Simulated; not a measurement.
# Cr2Rb4F12, a composed functional +U: a self-consistent calculation at fixed positions

Program: an electronic-structure code (development build), plane waves with its own PAW datasets. The cell is strained, with displaced atoms. It was generated, and needn't be a real material.

## Input

Lengths are in Å, energies in eV and positions fractional. Keys for the starting density, mixing and convergence are left out.

```yaml
crystal:
  lattice:
    - [-4.216002, 8.286284, 4.049023]
    - [4.165517, -0.084004, 4.166546]
    - [4.240429, 4.234814, -0.158916]
  atoms:
    - { symbol: Cr, position: [0.99352, 0.001342, 0.019153], spin: 3.0 }
    - { symbol: Cr, position: [0.497489, 0.489372, 0.016814], spin: 3.0 }
    - { symbol: Rb, position: [0.124651, 0.38953, 0.24991] }
    - { symbol: Rb, position: [0.628428, 0.875655, 0.241165] }
    - { symbol: Rb, position: [0.373765, 0.120302, 0.738168] }
    - { symbol: Rb, position: [0.87777, 0.613714, 0.757721] }
    - { symbol: F, position: [0.406191, 0.618247, 0.202293] }
    - { symbol: F, position: [0.892754, 0.100145, 0.208232] }
    - { symbol: F, position: [0.105091, 0.910555, 0.19656] }
    - { symbol: F, position: [0.602058, 0.388159, 0.210676] }
    - { symbol: F, position: [0.094832, 0.886578, 0.80698] }
    - { symbol: F, position: [0.609186, 0.408994, 0.787129] }
    - { symbol: F, position: [0.393579, 0.600791, 0.797054] }
    - { symbol: F, position: [0.899501, 0.119325, 0.791617] }
    - { symbol: F, position: [0.112741, 0.316804, 0.778235] }
    - { symbol: F, position: [0.601942, 0.797882, 0.796703] }
    - { symbol: F, position: [0.411983, 0.189144, 0.210364] }
    - { symbol: F, position: [0.895325, 0.702588, 0.212612] }
kpoints:
  mp_grid: { grid: [2, 4, 4], shift: [0.5, 0.5, 0.5] }
magnetization:
  spin_polarized: true
scf:
  occupations: { method: fermi_dirac }
hamiltonian:
  pseudopotentials: { kind: paw }
  xc: { exchange: rpw86, correlation: pbe }
  hubbard:
    projectors: all-electron-ortho-atomic
    sites: [{ species: Cr, l: d, u_eff: 2.07 }]
basis:
  ecutwfc: 420
```

## Result

- Free energy: -29810.4117 eV per cell, -1656.1340 eV per atom (its zero depends on the PAW datasets)
- Energy extrapolated to zero smearing: -29810.4069 eV per cell
- Valence electrons: 148
- k-points at the start of the run: 16
- Spin: collinear
- Total spin moment of the cell: about 4.0 μB

Electrons near each atom are the smooth valence density's integral over a sphere (radii in Å: Cr 1.40, Rb 1.40, F 0.96). The spheres may overlap, only waves up to 11 Å⁻¹ are summed, and the values aren't ionic charges. The spin moments are the program's own, from other spheres that don't overlap.

| Atom | Electrons | Spin moment, μB |
|---|---|---|
| Cr 1 | 17.20 | 1.40 |
| Cr 2 | 17.21 | 1.39 |
| Rb 3 | 7.44 | 0.00 |
| Rb 4 | 7.46 | 0.00 |
| Rb 5 | 7.45 | 0.00 |
| Rb 6 | 7.45 | 0.00 |
| F 7 | 6.78 | 0.01 |
| F 8 | 6.84 | 0.03 |
| F 9 | 6.80 | 0.02 |
| F 10 | 6.81 | 0.04 |
| F 11 | 6.75 | 0.01 |
| F 12 | 6.75 | 0.01 |
| F 13 | 6.75 | 0.03 |
| F 14 | 6.77 | 0.01 |
| F 15 | 6.74 | 0.02 |
| F 16 | 6.77 | 0.01 |
| F 17 | 6.84 | 0.02 |
| F 18 | 6.82 | 0.04 |

Long-wave Fourier components of the smooth valence density, as the integral over the cell of the density times exp(-iG·r), in electrons:

| h k l | d, Å | Re | Im |
|---|---|---|---|
| 1 0 0 | 9.600 | -0.35 | 1.19 |
| 1 0 1 | 5.173 | 1.62 | 1.58 |
| 0 1 0 | 5.113 | -0.88 | -0.17 |
| 0 1 1 | 5.041 | 1.00 | -1.52 |
| 0 0 1 | 5.007 | 43.8 | -2.32 |
| 1 -1 0 | 4.890 | 42.4 | 0.24 |
| 2 0 0 | 4.800 | 44.2 | 0.49 |
| 1 1 1 | 4.762 | 46.3 | -1.93 |
| 1 -1 -1 | 4.215 | 27.1 | 2.42 |
| 1 1 0 | 4.212 | 27.4 | 0.91 |
| 2 0 1 | 4.206 | 27.0 | -3.52 |
| 1 0 -1 | 3.949 | -1.06 | -0.31 |
| 2 -1 0 | 3.861 | 0.59 | 2.19 |
| 2 1 1 | 3.764 | -0.92 | 1.49 |

This state isn't known to be the ground state.
